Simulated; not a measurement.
# Nb2P2S2, BLYP with spin-orbit coupling: a self-consistent calculation at fixed positions

Program: an electronic-structure code (development build), plane waves with its own PAW datasets. The cell is strained, with displaced atoms. It was generated, and needn't be a real material.

## Input

Lengths are in Å, energies in eV and positions fractional. Keys for the starting density, mixing and convergence are left out.

```yaml
crystal:
  lattice:
    - [0.006232, 0.026528, 4.760008]
    - [3.454702, 0.001143, 0.004535]
    - [1.726209, 5.924374, -2.344387]
  atoms:
    - { symbol: Nb, position: [0.651493, 0.880387, 0.227784], spin: 1, spin_axis: [0.2615, 0.89749, -0.35515] }
    - { symbol: Nb, position: [0.314899, 0.080342, 0.736968], spin: 1, spin_axis: [0.2615, 0.89749, -0.35515] }
    - { symbol: P, position: [0.163167, 0.491531, 0.006219] }
    - { symbol: P, position: [0.760187, 0.501466, 0.971352] }
    - { symbol: S, position: [0.228839, 0.848355, 0.439499] }
    - { symbol: S, position: [0.809298, 0.191829, 0.560994] }
kpoints:
  mp_grid: { grid: [4, 5, 3], shift: [0.5, 0.5, 0.5] }
magnetization:
  noncollinear: true
  spin_orbit: true
scf:
  occupations: { method: fermi_dirac }
hamiltonian:
  pseudopotentials: { kind: paw_fr }
  xc: blyp
basis:
  ecutwfc: 420
```

## Result

- Free energy: -12466.4793 eV per cell, -2077.7466 eV per atom (its zero depends on the PAW datasets)
- Energy extrapolated to zero smearing: -12466.4269 eV per cell
- Valence electrons: 48
- k-points at the start of the run: 60
- Spin: spinor wavefunctions, with every site's spin moment under 0.01 μB

Electrons near each atom are the smooth valence density's integral over a sphere (radii in Å: Nb 1.40, P 1.39, S 1.32). The spheres may overlap, only waves up to 11 Å⁻¹ are summed, and the values aren't ionic charges.

| Atom | Electrons |
|---|---|
| Nb 1 | 11.33 |
| Nb 2 | 11.67 |
| P 3 | 5.14 |
| P 4 | 5.32 |
| S 5 | 5.61 |
| S 6 | 5.60 |

Long-wave Fourier components of the smooth valence density, as its integral over the cell times exp(-iG·r), in electrons:

| h k l | d, Å | Re | Im |
|---|---|---|---|
| 0 0 1 | 5.937 | -0.74 | 0.65 |
| 1 0 0 | 4.435 | -5.25 | -0.78 |
| 1 0 -1 | 4.401 | -13.0 | 0.39 |
| 0 1 1 | 3.318 | 3.86 | 1.87 |
| 0 1 0 | 3.317 | 10.6 | 1.04 |
| 1 0 1 | 3.060 | 9.02 | 3.21 |
| 1 0 -2 | 3.027 | 5.05 | -0.16 |
| 0 0 2 | 2.968 | -5.68 | -2.50 |
| 1 1 0 | 2.799 | -7.66 | -4.05 |
| 1 -1 -1 | 2.792 | -9.09 | 1.44 |
| 0 1 2 | 2.603 | -11.8 | -3.26 |
| 0 1 -1 | 2.602 | -11.9 | 0.38 |
| 1 1 1 | 2.539 | -0.06 | 2.17 |
| 1 -1 0 | 2.533 | -2.21 | -0.22 |

This state isn't known to be the ground state.
